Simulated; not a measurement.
# Te2Zr2, PBE: a self-consistent calculation at fixed positions

Program: an electronic-structure code (development build), plane waves with its own PAW datasets. The cell is disordered. It was generated, and needn't be a real material.

## Input

Lengths are in Å, energies in eV and positions fractional. Keys for the starting density, mixing and convergence are left out.

```yaml
crystal:
  lattice:
    - [5.368878, 0.011223, -0.119538]
    - [-0.347115, 3.99842, 0.977126]
    - [0.981846, 0.218579, 4.519583]
  atoms:
    - { symbol: Te, position: [0.343578, 0.900393, 0.935413] }
    - { symbol: Te, position: [0.114415, 0.375662, 0.391891] }
    - { symbol: Zr, position: [0.848751, 0.132941, 0.006571] }
    - { symbol: Zr, position: [0.592308, 0.53873, 0.532647] }
kpoints:
  mp_grid: { grid: [4, 5, 4], shift: [0.5, 0.0, 0.0] }
magnetization:
  spin_polarized: false
scf:
  occupations: { method: fermi_dirac }
  lower_state_search: "off"
hamiltonian:
  pseudopotentials: { kind: paw }
  xc: pbe
basis:
  ecutwfc: 420
```

## Result

- Free energy: -22327.2911 eV per cell, -5581.8228 eV per atom (its zero depends on the PAW datasets)
- Energy extrapolated to zero smearing: -22327.2329 eV per cell
- Valence electrons: 56
- k-points at the start of the run: 40
- Spin: not polarised

Electrons near each atom are the smooth valence density's integral over a sphere (radii in Å: Te 1.40, Zr 1.40). The spheres may overlap, only waves up to 11 Å⁻¹ are summed, and the values aren't ionic charges.

| Atom | Electrons |
|---|---|
| Te 1 | 14.37 |
| Te 2 | 14.40 |
| Zr 3 | 10.16 |
| Zr 4 | 10.14 |

Long-wave Fourier components of the smooth valence density, as the integral over the cell of the density times exp(-iG·r), in electrons:

| h k l | d, Å | Re | Im |
|---|---|---|---|
| 1 0 0 | 5.217 | 0.22 | -6.87 |
| 0 0 1 | 4.362 | 1.87 | -1.45 |
| 0 1 0 | 3.948 | -1.15 | -5.29 |
| 1 0 1 | 3.784 | -3.34 | -9.90 |
| 0 1 1 | 3.450 | 17.1 | 11.1 |
| 1 -1 0 | 3.392 | -5.50 | 11.0 |
| 1 0 -1 | 3.032 | -0.76 | 7.02 |
| 1 1 0 | 2.951 | 0.86 | -13.4 |
| 1 1 1 | 2.945 | 13.6 | 3.33 |
| 1 -1 -1 | 2.815 | -20.7 | -0.79 |
| 2 0 0 | 2.608 | -1.61 | -0.42 |
| 0 1 -1 | 2.587 | 24.4 | -0.99 |
| 1 -1 1 | 2.559 | -5.17 | -4.36 |
| 2 0 1 | 2.495 | -13.6 | 19.7 |

This state isn't known to be the ground state.
